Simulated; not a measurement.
# Cl7K2, r2SCAN: a self-consistent calculation at fixed positions

Program: an electronic-structure code (development build), plane waves with its own PAW datasets. The cell is a slab in vacuum. It was generated, and needn't be a real material.

## Input

Lengths are in Å, energies in eV and positions fractional. Keys for the starting density, mixing and convergence are left out.

```yaml
crystal:
  lattice:
    - [7.224821, 0.0, 0.0]
    - [3.928813, 5.809641, 0.0]
    - [0.0, 0.0, 21.38081544]
  atoms:
    - { symbol: Cl, position: [0.037521, 0.021777, 0.39755266] }
    - { symbol: K, position: [0.394594, 0.374043, 0.45978523] }
    - { symbol: K, position: [0.073555, 0.054044, 0.5870965] }
    - { symbol: Cl, position: [0.575423, 0.556102, 0.59444963] }
    - { symbol: Cl, position: [0.905995, 0.373653, 0.46238813] }
    - { symbol: Cl, position: [0.876151, 0.948102, 0.45670221] }
    - { symbol: Cl, position: [0.517266, 0.109568, 0.60244734] }
    - { symbol: Cl, position: [0.351942, 0.901421, 0.47014515] }
    - { symbol: Cl, position: [0.09819, 0.535373, 0.58761695] }
kpoints:
  mp_grid: { grid: [3, 3, 1], shift: [0.0, 0.0, 0.0] }
magnetization:
  spin_polarized: false
scf:
  occupations: { method: fermi_dirac }
  lower_state_search: "off"
hamiltonian:
  pseudopotentials: { kind: paw }
  xc: r2scan
efield:
  axis: 3
  dipole_correction: true
  amplitude: 0.176
basis:
  ecutwfc: 500
```

## Result

- Free energy: -10673.8219 eV per cell, -1185.9802 eV per atom (its zero depends on the PAW datasets)
- Energy extrapolated to zero smearing: -10673.6219 eV per cell
- Valence electrons: 67
- k-points at the start of the run: 5
- Spin: not polarised

Electrons near each atom are the smooth valence density's integral over a sphere (radii in Å: Cl 1.28, K 1.40). The spheres may overlap, only waves up to 11 Å⁻¹ are summed, and the values aren't ionic charges.

| Atom | Electrons |
|---|---|
| Cl 1 | 6.28 |
| K 2 | 7.79 |
| K 3 | 7.80 |
| Cl 4 | 6.00 |
| Cl 5 | 6.11 |
| Cl 6 | 6.25 |
| Cl 7 | 5.96 |
| Cl 8 | 6.12 |
| Cl 9 | 5.99 |

Long-wave Fourier components of the smooth valence density, as its integral over the cell times exp(-iG·r), in electrons:

| h k l | d, Å | Re | Im |
|---|---|---|---|
| 0 0 1 | 21.381 | -59.0 | 5.19 |
| 0 0 2 | 10.690 | 38.3 | -6.76 |
| 0 0 3 | 7.127 | -13.3 | 3.01 |
| 1 1 0 | 6.284 | 8.72 | -2.62 |
| 1 1 1 | 6.029 | -7.68 | -1.21 |
| 1 1 -1 | 6.029 | -7.19 | 5.84 |
| 1 0 0 | 5.985 | 5.48 | -6.51 |
| 0 1 0 | 5.810 | 6.57 | -7.64 |
| 1 0 1 | 5.763 | -3.98 | 1.79 |
| 1 0 -1 | 5.763 | -5.38 | 9.92 |
| 0 1 1 | 5.606 | -5.17 | 3.46 |
| 0 1 -1 | 5.606 | -5.39 | 10.0 |
| 1 1 2 | 5.417 | 4.05 | 3.82 |
| 1 1 -2 | 5.417 | 4.21 | -6.80 |

This state isn't known to be the ground state.
